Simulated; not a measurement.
# Cs2TeBr6, a composed functional: a self-consistent calculation at fixed positions

Program: an electronic-structure code (development build), plane waves with its own PAW datasets. The cell is strained, with displaced atoms. It was generated, and needn't be a real material.

## Input

Lengths are in Å, energies in eV and positions fractional. Keys for the starting density, mixing and convergence are left out.

```yaml
crystal:
  lattice:
    - [-0.020442, 5.531139, 5.702078]
    - [5.428318, 0.108466, 5.573171]
    - [5.597914, 5.571828, -0.06113]
  atoms:
    - { symbol: Cs, position: [0.238625, 0.231148, 0.230473] }
    - { symbol: Cs, position: [0.745691, 0.719825, 0.73043] }
    - { symbol: Te, position: [0.988848, 0.981749, 0.002983] }
    - { symbol: Br, position: [0.807071, 0.236255, 0.174469] }
    - { symbol: Br, position: [0.242873, 0.835147, 0.220627] }
    - { symbol: Br, position: [0.196681, 0.764745, 0.80589] }
    - { symbol: Br, position: [0.73714, 0.305844, 0.744158] }
    - { symbol: Br, position: [0.209687, 0.232645, 0.780678] }
    - { symbol: Br, position: [0.797105, 0.747944, 0.234881] }
kpoints:
  mp_grid: { grid: [3, 3, 3], shift: [0.5, 0.0, 0.5] }
magnetization:
  spin_polarized: false
scf:
  occupations: { method: cold, width: 0.0599 }
  lower_state_search: "off"
hamiltonian:
  pseudopotentials: { kind: paw }
  xc: { exchange: r2scan, correlation: pbesol }
basis:
  ecutwfc: 500
```

## Result

- Free energy: -35198.6313 eV per cell, -3910.9590 eV per atom (its zero depends on the PAW datasets)
- Energy extrapolated to zero smearing: -35198.6313 eV per cell
- Valence electrons: 76
- k-points at the start of the run: 14
- Spin: not polarised

Electrons near each atom are the smooth valence density's integral over a sphere (radii in Å: Cs 1.40, Te 1.40, Br 1.40). The spheres may overlap, only waves up to 11 Å⁻¹ are summed, and the values aren't ionic charges.

| Atom | Electrons |
|---|---|
| Cs 1 | 6.70 |
| Cs 2 | 6.70 |
| Te 3 | 14.27 |
| Br 4 | 6.33 |
| Br 5 | 6.15 |
| Br 6 | 6.35 |
| Br 7 | 6.11 |
| Br 8 | 6.17 |
| Br 9 | 6.23 |

Long-wave Fourier components of the smooth valence density, as the integral over the cell of the density times exp(-iG·r), in electrons:

| h k l | d, Å | Re | Im |
|---|---|---|---|
| 0 0 1 | 6.526 | 21.0 | 0.15 |
| 1 0 0 | 6.459 | 20.9 | 0.83 |
| 1 1 1 | 6.433 | 17.1 | 2.29 |
| 0 1 0 | 6.265 | 15.5 | 0.77 |
| 1 1 0 | 5.665 | 11.1 | -4.81 |
| 0 1 1 | 5.519 | 12.8 | -6.14 |
| 1 0 1 | 5.495 | 11.7 | -3.54 |
| 1 0 -1 | 4.023 | 15.0 | 0.14 |
| 2 1 1 | 3.970 | 11.7 | 8.34 |
| 1 1 2 | 3.949 | 12.2 | 5.76 |
| 0 1 -1 | 3.920 | 12.7 | 4.72 |
| 1 2 1 | 3.888 | 8.61 | 1.00 |
| 1 -1 0 | 3.842 | 13.0 | -6.00 |
| 2 1 0 | 3.434 | 8.92 | 2.71 |

This state isn't known to be the ground state.
